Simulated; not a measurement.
# Zn2Pr2, PBE: a self-consistent calculation at fixed positions

Program: an electronic-structure code (development build), plane waves with its own PAW datasets. The cell matches entry 9008828 of the Crystallography Open Database, at 1.015 times its volume per atom.

## Input

Lengths are in Å, energies in eV and positions fractional. Keys for the starting density, mixing and convergence are left out.

```yaml
crystal:
  lattice:
    - [3.68819698, 3.68819698, 0.0]
    - [3.68819698, -3.68819698, 0.0]
    - [0.0, 0.0, 3.68819698]
  atoms:
    - { symbol: Zn, position: [0.0, 0.0, 0.0] }
    - { symbol: Zn, position: [0.5, 0.5, 0.0] }
    - { symbol: Pr, position: [0.0, 0.5, 0.5], spin: 2.0 }
    - { symbol: Pr, position: [0.5, 0.0, 0.5], spin: 2.0 }
kpoints:
  mp_grid: { grid: [4, 4, 5], shift: [0.5, 0.5, 0.0] }
magnetization:
  spin_polarized: true
scf:
  occupations: { method: fermi_dirac }
hamiltonian:
  pseudopotentials: { kind: paw }
  xc: pbe
basis:
  ecutwfc: 420
```

## Result

- Free energy: -20508.3738 eV per cell, -5127.0935 eV per atom (its zero depends on the PAW datasets)
- Energy extrapolated to zero smearing: -20508.1444 eV per cell
- Valence electrons: 50
- k-points at the start of the run: 40 (the crystal's symmetry wasn't imposed)
- Spin: collinear
- Total spin moment of the cell: about 5.2 μB

Electrons near each atom are the smooth valence density's integral over a sphere (radii in Å: Zn 1.40, Pr 1.40). The spheres may overlap, only waves up to 11 Å⁻¹ are summed, and the values aren't ionic charges. The spin moments are the program's own, from other spheres that don't overlap.

| Atom | Electrons | Spin moment, μB |
|---|---|---|
| Zn 1 | 11.21 | 0.06 |
| Zn 2 | 11.21 | 0.06 |
| Pr 3 | 10.43 | 2.30 |
| Pr 4 | 10.43 | 2.30 |

Long-wave Fourier components of the smooth valence density, as its integral over the cell times exp(-iG·r), in electrons:

| h k l | d, Å | Re | Im |
|---|---|---|---|
| 0 0 1 | 3.688 | 4.36 | 0.00 |
| 1 1 0 | 3.688 | 4.35 | 0.00 |
| 1 -1 0 | 3.688 | 4.35 | 0.00 |
| 0 2 0 | 2.608 | 24.4 | 0.00 |
| 1 1 1 | 2.608 | 24.5 | 0.00 |
| 1 1 -1 | 2.608 | 24.5 | 0.00 |
| 1 -1 1 | 2.608 | 24.5 | 0.00 |
| 1 -1 -1 | 2.608 | 24.5 | 0.00 |
| 2 0 0 | 2.608 | 24.5 | 0.00 |
| 0 2 1 | 2.129 | 7.25 | 0.00 |
| 0 2 -1 | 2.129 | 7.25 | 0.00 |
| 2 0 1 | 2.129 | 7.25 | 0.00 |
| 2 0 -1 | 2.129 | 7.22 | 0.00 |
| 0 0 2 | 1.844 | 15.6 | 0.00 |

This state isn't known to be the ground state. An open f shell has many self-consistent states, and a run often ends in a higher one.
